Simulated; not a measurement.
# Sb2Rh2Mn2, r2SCAN +U: a self-consistent calculation at fixed positions

Program: an electronic-structure code (development build), plane waves with its own PAW datasets. The cell is a crystal's, with a point defect. It was generated, and needn't be a real material.

## Input

Lengths are in Å, energies in eV and positions fractional. Keys for the starting density, mixing and convergence are left out.

```yaml
crystal:
  lattice:
    - [-2.912894, -0.067664, 3.014353]
    - [3.015572, -0.054407, 3.117031]
    - [0.013257, 6.153067, -0.122071]
  atoms:
    - { symbol: Sb, position: [0.00382, 0.02519, 0.010848] }
    - { symbol: Rh, position: [0.52059, 0.450597, 0.512807] }
    - { symbol: Rh, position: [0.981796, 0.506012, 0.261525] }
    - { symbol: Sb, position: [0.48339, 0.994449, 0.748375] }
    - { symbol: Mn, position: [0.991193, 0.014989, 0.498444] }
    - { symbol: Mn, position: [0.488222, 0.495715, 0.00683] }
kpoints:
  mp_grid: { grid: [4, 4, 3], shift: [0.5, 0.0, 0.0] }
magnetization:
  spin_polarized: false
scf:
  occupations: { method: fermi_dirac }
  lower_state_search: "off"
hamiltonian:
  pseudopotentials: { kind: paw }
  xc: r2scan
  hubbard:
    projectors: all-electron-ortho-atomic
    sites: [{ species: Mn, l: d, u_eff: 2.96 }]
basis:
  ecutwfc: 500
```

## Result

- Free energy: -33625.8386 eV per cell, -5604.3064 eV per atom (its zero depends on the PAW datasets)
- Energy extrapolated to zero smearing: -33625.7556 eV per cell
- Valence electrons: 94
- k-points at the start of the run: 24
- Spin: not polarised

Electrons near each atom are the smooth valence density's integral over a sphere (radii in Å: Sb 1.40, Rh 1.40, Mn 1.40). The spheres may overlap, only waves up to 11 Å⁻¹ are summed, and the values aren't ionic charges.

| Atom | Electrons |
|---|---|
| Sb 1 | 13.35 |
| Rh 2 | 16.30 |
| Rh 3 | 16.47 |
| Sb 4 | 13.56 |
| Mn 5 | 14.41 |
| Mn 6 | 14.35 |

Eigenvalues of the Hubbard occupation matrices (for one spin):

- Mn 5 3d: 0.14 0.15 0.86 0.88 0.89
- Mn 6 3d: 0.12 0.12 0.88 0.89 0.92

Long-wave Fourier components of the smooth valence density, as its integral over the cell times exp(-iG·r), in electrons:

| h k l | d, Å | Re | Im |
|---|---|---|---|
| 0 0 1 | 6.149 | -3.49 | -2.60 |
| 0 1 0 | 4.334 | -4.06 | -6.55 |
| 1 0 0 | 4.188 | 0.06 | 1.58 |
| 0 1 -1 | 3.583 | -0.84 | -18.0 |
| 1 0 -1 | 3.513 | -3.75 | 19.8 |
| 0 1 1 | 3.503 | -0.36 | 23.5 |
| 1 0 1 | 3.413 | 0.60 | -25.9 |
| 0 0 2 | 3.075 | 20.8 | -2.39 |
| 1 1 0 | 3.062 | 20.7 | -1.12 |
| 1 -1 0 | 2.963 | 19.5 | -3.55 |
| 1 1 -1 | 2.786 | -1.10 | -3.34 |
| 1 1 1 | 2.699 | -0.70 | -0.34 |
| 1 -1 -1 | 2.675 | 0.51 | 3.06 |
| 1 -1 1 | 2.664 | -0.34 | 5.46 |

A later search on this cell and these settings reached a state 19 meV per atom lower, so the state above isn't the ground state.
